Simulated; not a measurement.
# B2Pr, PBE: a self-consistent calculation at fixed positions

Program: an electronic-structure code (development build), plane waves with its own PAW datasets. The cell is a known structure type with other elements put in, then strained and with its atoms displaced. It was generated, and needn't be a real material.

## Input

Lengths are in Å, energies in eV and positions fractional. Keys for the starting density, mixing and convergence are left out.

```yaml
crystal:
  lattice:
    - [3.326438, 0.02869, 0.086913]
    - [-1.638373, 2.761982, -0.111772]
    - [0.110766, -0.100532, 4.213688]
  atoms:
    - { symbol: B, position: [0.315452, 0.641773, 0.490873] }
    - { symbol: B, position: [0.695826, 0.317037, 0.553837] }
    - { symbol: Pr, position: [0.941826, 0.889896, 0.987696], spin: -1.97 }
kpoints:
  mp_grid: { grid: [6, 6, 4], shift: [0.5, 0.0, 0.5] }
magnetization:
  spin_polarized: true
scf:
  occupations: { method: fermi_dirac }
  lower_state_search: "off"
hamiltonian:
  pseudopotentials: { kind: paw }
  xc: pbe
basis:
  ecutwfc: 420
```

## Result

- Free energy: -7246.9902 eV per cell, -2415.6634 eV per atom (its zero depends on the PAW datasets)
- Valence electrons: 19
- Spin: collinear
- Total spin moment of the cell: about -1.7 μB

Electrons near each atom are the smooth valence density's integral over a sphere (radii in Å: B 1.15, Pr 1.40). The spheres may overlap, only waves up to 11 Å⁻¹ are summed, and the values aren't ionic charges. The spin moments are the program's own, from other spheres that don't overlap.

| Atom | Electrons | Spin moment, μB |
|---|---|---|
| B 1 | 2.90 | 0.02 |
| B 2 | 2.98 | 0.02 |
| Pr 3 | 10.72 | -1.54 |

Long-wave Fourier components of the smooth valence density, as its integral over the cell times exp(-iG·r), in electrons:

| h k l | d, Å | Re | Im |
|---|---|---|---|
| 0 0 1 | 4.205 | 4.20 | 1.24 |
| 1 0 0 | 2.875 | 3.93 | 1.93 |
| 1 -1 0 | 2.826 | 3.28 | -1.39 |
| 0 1 0 | 2.773 | 2.50 | 3.00 |
| 1 -1 1 | 2.426 | 5.10 | -1.37 |
| 1 0 1 | 2.396 | 3.64 | 1.53 |
| 0 1 -1 | 2.369 | 3.55 | 2.28 |
| 1 0 -1 | 2.351 | 4.38 | 1.10 |
| 1 -1 -1 | 2.273 | 3.69 | -1.28 |
| 0 1 1 | 2.265 | 3.42 | 2.23 |
| 0 0 2 | 2.103 | 3.63 | 0.11 |
| 1 -1 2 | 1.747 | 1.05 | -0.05 |
| 0 1 -2 | 1.717 | 1.10 | 0.64 |
| 1 0 2 | 1.714 | 1.20 | 0.63 |

This state isn't known to be the ground state. An open f shell has many self-consistent states, and a run often ends in a higher one.
